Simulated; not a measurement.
# Rh4Si4Eu2, PBE +U: a self-consistent calculation at fixed positions

Program: an electronic-structure code (development build), plane waves with its own PAW datasets. The cell is a known structure type with other elements put in, at an estimated volume. It was generated, and needn't be a real material.

## Input

Lengths are in Å, energies in eV and positions fractional. Keys for the starting density, mixing and convergence are left out.

```yaml
crystal:
  lattice:
    - [4.15102476, 4.15102476, 0.0]
    - [6.22653764, 2.07551288, -5.125309]
    - [2.07551288, 6.22653764, -5.125309]
  atoms:
    - { symbol: Rh, position: [0.25, 0.0, 0.5], spin: 1.0 }
    - { symbol: Rh, position: [0.75, 0.5, 0.0], spin: -1.0 }
    - { symbol: Rh, position: [0.25, 0.5, 0.0], spin: 1.0 }
    - { symbol: Rh, position: [0.75, 0.0, 0.5], spin: -1.0 }
    - { symbol: Si, position: [0.25, 0.125, 0.125] }
    - { symbol: Si, position: [0.75, 0.625, 0.625] }
    - { symbol: Si, position: [0.25, 0.375, 0.375] }
    - { symbol: Si, position: [0.75, 0.875, 0.875] }
    - { symbol: Eu, position: [0.0, 0.0, 0.0], spin: 7.0 }
    - { symbol: Eu, position: [0.5, 0.5, 0.5], spin: -7.0 }
kpoints:
  mp_grid: { grid: [5, 4, 4], shift: [0.0, 0.5, 0.5] }
magnetization:
  spin_polarized: true
scf:
  occupations: { method: fermi_dirac }
hamiltonian:
  pseudopotentials: { kind: paw }
  xc: pbe
  hubbard:
    projectors: all-electron-ortho-atomic
    sites:
      - { species: Eu, l: f, u_eff: 4.12 }
      - { species: Rh, l: d, u_eff: 3.46 }
basis:
  ecutwfc: 420
```

## Result

- Free energy: -45687.7322 eV per cell, -4568.7732 eV per atom (its zero depends on the PAW datasets)
- Energy extrapolated to zero smearing: -45687.6521 eV per cell
- Valence electrons: 118
- k-points at the start of the run: 26
- Spin: collinear
- Total spin moment of the cell: about 0.0 μB

Electrons near each atom are the smooth valence density's integral over a sphere (radii in Å: Rh 1.40, Si 1.40, Eu 1.40). The spheres may overlap, only waves up to 11 Å⁻¹ are summed, and the values aren't ionic charges. The spin moments are the program's own, from other spheres that don't overlap.

| Atom | Electrons | Spin moment, μB |
|---|---|---|
| Rh 1 | 16.51 | 0.00 |
| Rh 2 | 16.51 | 0.00 |
| Rh 3 | 16.51 | 0.00 |
| Rh 4 | 16.51 | 0.00 |
| Si 5 | 3.63 | 0.00 |
| Si 6 | 3.63 | 0.00 |
| Si 7 | 3.63 | 0.00 |
| Si 8 | 3.63 | 0.00 |
| Eu 9 | 14.87 | 6.83 |
| Eu 10 | 14.87 | -6.83 |

Long-wave Fourier components of the smooth valence density, as its integral over the cell times exp(-iG·r), in electrons:

| h k l | d, Å | Re | Im |
|---|---|---|---|
| 0 1 1 | 5.125 | -30.6 | 0.00 |
| 1 1 2 | 3.848 | 18.4 | 0.00 |
| 1 0 1 | 3.848 | 18.4 | 0.00 |
| 1 1 0 | 3.848 | 18.4 | 0.00 |
| 1 2 1 | 3.848 | 18.4 | 0.00 |
| 2 2 2 | 2.935 | -19.2 | 0.00 |
| 0 1 -1 | 2.935 | -19.2 | 0.00 |
| 1 2 3 | 2.638 | 19.1 | 0.00 |
| 1 0 -1 | 2.638 | 19.1 | 0.00 |
| 1 -1 0 | 2.638 | 19.1 | 0.00 |
| 1 3 2 | 2.638 | 19.1 | 0.00 |
| 0 2 2 | 2.563 | 51.0 | 0.00 |
| 2 3 3 | 2.547 | 53.3 | 0.00 |
| 0 0 2 | 2.547 | 53.3 | 0.00 |

This state isn't known to be the ground state.
